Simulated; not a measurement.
# Cu3I, PBE: a self-consistent calculation at fixed positions

Program: an electronic-structure code (development build), plane waves with its own PAW datasets. The cell is a known structure type with other elements put in, at an estimated volume. It was generated, and needn't be a real material.

## Input

Lengths are in Å, energies in eV and positions fractional. Keys for the starting density, mixing and convergence are left out.

```yaml
crystal:
  lattice:
    - [4.270071, 0.0, 0.0]
    - [0.0, 4.270071, 0.0]
    - [0.0, 0.0, 4.270071]
  atoms:
    - { symbol: Cu, position: [0.0, 0.5, 0.5] }
    - { symbol: Cu, position: [0.5, 0.0, 0.5] }
    - { symbol: Cu, position: [0.5, 0.5, 0.0] }
    - { symbol: I, position: [0.0, 0.0, 0.0] }
kpoints:
  mp_grid: { grid: [4, 4, 4], shift: [0.5, 0.5, 0.5] }
magnetization:
  spin_polarized: false
scf:
  occupations: { method: cold, width: 0.0161 }
  lower_state_search: "off"
hamiltonian:
  pseudopotentials: { kind: paw }
  xc: pbe
basis:
  ecutwfc: 420
```

## Result

- Free energy: -27385.9370 eV per cell, -6846.4842 eV per atom (its zero depends on the PAW datasets)
- Energy extrapolated to zero smearing: -27385.9370 eV per cell
- Valence electrons: 74
- k-points at the start of the run: 4
- Spin: not polarised

Electrons near each atom are the smooth valence density's integral over a sphere (radii in Å: Cu 1.40, I 1.40). The spheres may overlap, only waves up to 11 Å⁻¹ are summed, and the values aren't ionic charges.

| Atom | Electrons |
|---|---|
| Cu 1 | 18.05 |
| Cu 2 | 18.05 |
| Cu 3 | 18.05 |
| I 4 | 14.91 |

Long-wave Fourier components of the smooth valence density, as its integral over the cell times exp(-iG·r), in electrons:

| h k l | d, Å | Re | Im |
|---|---|---|---|
| 0 0 1 | 4.270 | -3.74 | 0.00 |
| 0 1 0 | 4.270 | -3.74 | 0.00 |
| 1 0 0 | 4.270 | -3.74 | 0.00 |
| 0 1 1 | 3.019 | -4.44 | 0.00 |
| 0 1 -1 | 3.019 | -4.44 | 0.00 |
| 1 0 1 | 3.019 | -4.44 | 0.00 |
| 1 0 -1 | 3.019 | -4.44 | 0.00 |
| 1 1 0 | 3.019 | -4.44 | 0.00 |
| 1 -1 0 | 3.019 | -4.44 | 0.00 |
| 1 1 1 | 2.465 | 47.7 | 0.00 |
| 1 1 -1 | 2.465 | 47.7 | 0.00 |
| 1 -1 1 | 2.465 | 47.7 | 0.00 |
| 1 -1 -1 | 2.465 | 47.7 | 0.00 |
| 0 0 2 | 2.135 | 43.0 | 0.00 |

This state isn't known to be the ground state.
